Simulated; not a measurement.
# O5Sr2GdRe, a composed functional: a self-consistent calculation at fixed positions

Program: an electronic-structure code (development build), plane waves with its own PAW datasets. The cell is a crystal's, with a point defect. It was generated, and needn't be a real material.

## Input

Lengths are in Å, energies in eV and positions fractional. Keys for the starting density, mixing and convergence are left out.

```yaml
crystal:
  lattice:
    - [0.000803, 4.152637, 4.152296]
    - [4.151303, 0.001091, 4.152007]
    - [4.152101, 4.153147, 0.000293]
  atoms:
    - { symbol: O, position: [0.747921, 0.256671, 0.239992] }
    - { symbol: O, position: [0.264411, 0.756452, 0.245338] }
    - { symbol: O, position: [0.759797, 0.247804, 0.746835] }
    - { symbol: O, position: [0.232977, 0.256592, 0.754967] }
    - { symbol: O, position: [0.76996, 0.741953, 0.238284] }
    - { symbol: Sr, position: [0.25798, 0.232193, 0.258026] }
    - { symbol: Sr, position: [0.75458, 0.761947, 0.733898] }
    - { symbol: Gd, position: [0.503768, 0.495614, 0.507253] }
    - { symbol: Re, position: [0.991067, 0.01124, 0.99483] }
kpoints:
  mp_grid: { grid: [4, 4, 4], shift: [0.0, 0.0, 0.0] }
magnetization:
  spin_polarized: false
scf:
  occupations: { method: fermi_dirac, width: 0.0646 }
  lower_state_search: "off"
hamiltonian:
  pseudopotentials: { kind: paw }
  xc:
    exchange: { pbe: { weight: 1.0, kappa: 0.936, mu: 0.249 } }
    correlation: { pbe: { weight: 1.0, beta: 0.0554 } }
basis:
  ecutwfc: 420
```

## Result

- Free energy: -30288.8303 eV per cell, -3365.4256 eV per atom (its zero depends on the PAW datasets)
- Energy extrapolated to zero smearing: -30288.6593 eV per cell
- Valence electrons: 83
- k-points at the start of the run: 36
- Spin: not polarised

Electrons near each atom are the smooth valence density's integral over a sphere (radii in Å: O 0.95, Sr 1.40, Gd 1.40, Re 1.40). The spheres may overlap, only waves up to 11 Å⁻¹ are summed, and the values aren't ionic charges.

| Atom | Electrons |
|---|---|
| O 1 | 5.69 |
| O 2 | 5.66 |
| O 3 | 5.73 |
| O 4 | 5.70 |
| O 5 | 5.68 |
| Sr 6 | 7.98 |
| Sr 7 | 7.97 |
| Gd 8 | 16.54 |
| Re 9 | 13.78 |

Long-wave Fourier components of the smooth valence density, as its integral over the cell times exp(-iG·r), in electrons:

| h k l | d, Å | Re | Im |
|---|---|---|---|
| 1 1 1 | 4.795 | -2.79 | -4.58 |
| 0 0 1 | 4.795 | -2.76 | -4.39 |
| 1 0 0 | 4.794 | -1.81 | 6.29 |
| 0 1 0 | 4.793 | -1.84 | -6.49 |
| 1 0 1 | 4.152 | 16.5 | 1.26 |
| 1 1 0 | 4.152 | 16.6 | -0.90 |
| 0 1 1 | 4.151 | 26.8 | -0.81 |
| 1 1 2 | 2.936 | 22.7 | 0.08 |
| 2 1 1 | 2.936 | 14.1 | 0.98 |
| 0 1 -1 | 2.936 | 13.8 | -0.10 |
| 1 2 1 | 2.936 | 22.7 | -1.14 |
| 1 0 -1 | 2.936 | 22.8 | -0.62 |
| 1 -1 0 | 2.935 | 22.5 | 0.08 |
| 2 1 2 | 2.504 | -1.37 | -2.15 |

This state isn't known to be the ground state.
